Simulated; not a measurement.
# Mg3NB3, r2SCAN: a self-consistent calculation at fixed positions

Program: an electronic-structure code (development build), plane waves with its own PAW datasets. The cell is a known structure type with other elements put in, at an estimated volume. It was generated, and needn't be a real material.

## Input

Lengths are in Å, energies in eV and positions fractional. Keys for the starting density, mixing and convergence are left out.

```yaml
crystal:
  lattice:
    - [4.0559, 0.0, 0.0]
    - [0.0, 4.0559, 0.0]
    - [0.0, 0.0, 4.0559]
  atoms:
    - { symbol: Mg, position: [0.0, 0.5, 0.5] }
    - { symbol: Mg, position: [0.5, 0.0, 0.5] }
    - { symbol: Mg, position: [0.5, 0.5, 0.0] }
    - { symbol: "N", position: [0.5, 0.5, 0.5] }
    - { symbol: B, position: [0.5, 0.0, 0.0] }
    - { symbol: B, position: [0.0, 0.5, 0.0] }
    - { symbol: B, position: [0.0, 0.0, 0.5] }
kpoints:
  mp_grid: { grid: [5, 5, 5], shift: [0.5, 0.5, 0.5] }
magnetization:
  spin_polarized: false
scf:
  occupations: { method: fermi_dirac }
  lower_state_search: "off"
hamiltonian:
  pseudopotentials: { kind: paw }
  xc: r2scan
basis:
  ecutwfc: 500
```

## Result

- Free energy: -6618.6875 eV per cell, -945.5268 eV per atom (its zero depends on the PAW datasets)
- Energy extrapolated to zero smearing: -6618.6001 eV per cell
- Valence electrons: 44
- k-points at the start of the run: 10
- Spin: not polarised

Electrons near each atom are the smooth valence density's integral over a sphere (radii in Å: Mg 1.40, N 1.02, B 1.15). The spheres may overlap, only waves up to 11 Å⁻¹ are summed, and the values aren't ionic charges.

| Atom | Electrons |
|---|---|
| Mg 1 | 10.45 |
| Mg 2 | 10.45 |
| Mg 3 | 10.45 |
| N 4 | 4.98 |
| B 5 | 2.65 |
| B 6 | 2.65 |
| B 7 | 2.65 |

Long-wave Fourier components of the smooth valence density, as its integral over the cell times exp(-iG·r), in electrons:

| h k l | d, Å | Re | Im |
|---|---|---|---|
| 0 0 1 | 4.056 | -10.2 | 0.00 |
| 0 1 0 | 4.056 | -10.2 | 0.00 |
| 1 0 0 | 4.056 | -10.2 | 0.00 |
| 0 1 1 | 2.868 | -4.90 | 0.00 |
| 0 1 -1 | 2.868 | -4.90 | 0.00 |
| 1 0 1 | 2.868 | -4.90 | 0.00 |
| 1 0 -1 | 2.868 | -4.90 | 0.00 |
| 1 1 0 | 2.868 | -4.90 | 0.00 |
| 1 -1 0 | 2.868 | -4.90 | 0.00 |
| 1 1 1 | 2.342 | 13.9 | 0.00 |
| 1 1 -1 | 2.342 | 13.9 | 0.00 |
| 1 -1 1 | 2.342 | 13.9 | 0.00 |
| 1 -1 -1 | 2.342 | 13.9 | 0.00 |
| 0 0 2 | 2.028 | 20.9 | 0.00 |

This state isn't known to be the ground state.
